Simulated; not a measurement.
# Ag2Sc2O4, HSE06: a self-consistent calculation at fixed positions

Program: an electronic-structure code (development build), plane waves with its own PAW datasets. The cell is strained, with displaced atoms. It was generated, and needn't be a real material.

## Input

Lengths are in Å, energies in eV and positions fractional. Keys for the starting density, mixing and convergence are left out.

```yaml
crystal:
  lattice:
    - [1.611755, 2.883937, -0.029354]
    - [-1.762313, 2.970861, 0.034261]
    - [-0.243725, 0.010854, 12.102934]
  atoms:
    - { symbol: Ag, position: [0.332648, 0.340206, 0.243385] }
    - { symbol: Ag, position: [0.681838, 0.669153, 0.754012] }
    - { symbol: Sc, position: [0.011768, 0.015409, 0.000675] }
    - { symbol: Sc, position: [0.007632, 0.986127, 0.499353] }
    - { symbol: O, position: [0.332747, 0.317447, 0.075347] }
    - { symbol: O, position: [0.680117, 0.661928, 0.582748] }
    - { symbol: O, position: [0.341874, 0.323555, 0.415455] }
    - { symbol: O, position: [0.677193, 0.664529, 0.921028] }
kpoints:
  mp_grid: { grid: [4, 4, 1], shift: [0, 0, 0] }
magnetization:
  spin_polarized: false
scf:
  occupations: { method: fermi_dirac }
hamiltonian:
  pseudopotentials: { kind: paw }
  xc: hse06
basis:
  ecutwfc: 420
```

## Result

The hybrid ran on the mesh above. Its free energy and density were then corrected to a 6×6×2 mesh, by adding the change that a PBE run showed between the two meshes.

- Free energy: -21736.7854 eV per cell, -2717.0982 eV per atom (its zero depends on the PAW datasets)
- Valence electrons: 84
- k-points at the start of the run: 10
- Spin: not polarised

Electrons near each atom are the smooth valence density's integral over a sphere (radii in Å: Ag 1.40, Sc 1.40, O 0.95). The spheres may overlap, only waves up to 11 Å⁻¹ are summed, and the values aren't ionic charges.

| Atom | Electrons |
|---|---|
| Ag 1 | 18.14 |
| Ag 2 | 18.16 |
| Sc 3 | 9.77 |
| Sc 4 | 9.64 |
| O 5 | 5.77 |
| O 6 | 5.73 |
| O 7 | 5.72 |
| O 8 | 5.75 |

Long-wave Fourier components of the smooth valence density, as the integral over the cell of the density times exp(-iG·r), in electrons:

| h k l | d, Å | Re | Im |
|---|---|---|---|
| 0 0 1 | 12.096 | 1.46 | -0.01 |
| 0 0 2 | 6.048 | -3.42 | -0.33 |
| 0 0 3 | 4.032 | -1.69 | -0.22 |
| 0 0 4 | 3.024 | 30.1 | 0.58 |
| 0 1 0 | 2.986 | -9.21 | -0.13 |
| 1 1 0 | 2.925 | -10.9 | 0.17 |
| 0 1 1 | 2.923 | -29.2 | -1.23 |
| 0 1 -1 | 2.876 | 28.2 | -1.52 |
| 1 0 0 | 2.856 | -7.67 | 0.20 |
| 1 1 1 | 2.843 | 26.7 | -2.80 |
| 1 1 -1 | 2.842 | -28.4 | 0.42 |
| 1 0 -1 | 2.801 | 28.3 | -1.79 |
| 1 0 1 | 2.760 | -28.6 | 0.74 |
| 0 1 2 | 2.715 | 17.9 | -0.62 |

This state isn't known to be the ground state.
